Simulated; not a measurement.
# Pb2Se4Si3, BLYP: a self-consistent calculation at fixed positions

Program: an electronic-structure code (development build), plane waves with its own PAW datasets. The cell is a crystal's, with a point defect. It was generated, and needn't be a real material.

## Input

Lengths are in Å, energies in eV and positions fractional. Keys for the starting density, mixing and convergence are left out.

```yaml
crystal:
  lattice:
    - [-2.350266, 2.351863, 5.229797]
    - [4.589887, -0.09224, -0.00802]
    - [2.165787, 6.962529, -5.269632]
  atoms:
    - { symbol: Pb, position: [0.98922, 0.953527, 0.015289] }
    - { symbol: Pb, position: [0.479477, 0.005851, 0.501125] }
    - { symbol: Se, position: [0.128328, 0.338492, 0.621652] }
    - { symbol: Se, position: [0.584666, 0.181079, 0.1508] }
    - { symbol: Se, position: [0.335278, 0.709253, 0.899046] }
    - { symbol: Se, position: [0.887855, 0.721857, 0.389099] }
    - { symbol: Si, position: [0.032126, 0.376429, 0.334073] }
    - { symbol: Si, position: [0.542021, 0.338412, 0.832229] }
    - { symbol: Si, position: [0.397965, 0.63553, 0.163497] }
kpoints:
  mp_grid: { grid: [3, 4, 2], shift: [0.0, 0.0, 0.5] }
magnetization:
  spin_polarized: false
scf:
  occupations: { method: gaussian, width: 0.1722 }
  lower_state_search: "off"
hamiltonian:
  pseudopotentials: { kind: paw }
  xc: blyp
basis:
  ecutwfc: 420
```

## Result

- Free energy: -47704.8467 eV per cell, -5300.5385 eV per atom (its zero depends on the PAW datasets)
- Energy extrapolated to zero smearing: -47704.8094 eV per cell
- Valence electrons: 104
- k-points at the start of the run: 12
- Spin: not polarised

Electrons near each atom are the smooth valence density's integral over a sphere (radii in Å: Pb 1.40, Se 1.40, Si 1.40). The spheres may overlap, only waves up to 11 Å⁻¹ are summed, and the values aren't ionic charges.

| Atom | Electrons |
|---|---|
| Pb 1 | 11.85 |
| Pb 2 | 11.83 |
| Se 3 | 14.97 |
| Se 4 | 15.13 |
| Se 5 | 15.13 |
| Se 6 | 15.08 |
| Si 7 | 3.27 |
| Si 8 | 2.90 |
| Si 9 | 3.39 |

Long-wave Fourier components of the smooth valence density, as its integral over the cell times exp(-iG·r), in electrons:

| h k l | d, Å | Re | Im |
|---|---|---|---|
| 0 0 1 | 8.534 | 0.14 | -6.56 |
| 1 0 0 | 5.561 | -0.83 | -8.18 |
| 1 0 -1 | 5.236 | -32.8 | -4.93 |
| 0 0 2 | 4.267 | 18.9 | -0.43 |
| 1 0 1 | 4.239 | 12.7 | -1.01 |
| 1 -1 -1 | 4.207 | 21.7 | -0.24 |
| 0 1 0 | 4.196 | 8.19 | 3.42 |
| 1 -1 0 | 4.100 | -10.4 | 1.13 |
| 0 1 1 | 3.972 | 6.71 | -3.82 |
| 1 0 -2 | 3.832 | 5.84 | -8.84 |
| 0 1 -1 | 3.588 | 5.55 | 13.2 |
| 1 -1 -2 | 3.515 | -6.54 | -2.83 |
| 1 -1 1 | 3.334 | -23.4 | 2.67 |
| 0 1 2 | 3.204 | -24.4 | 5.16 |

This state isn't known to be the ground state.
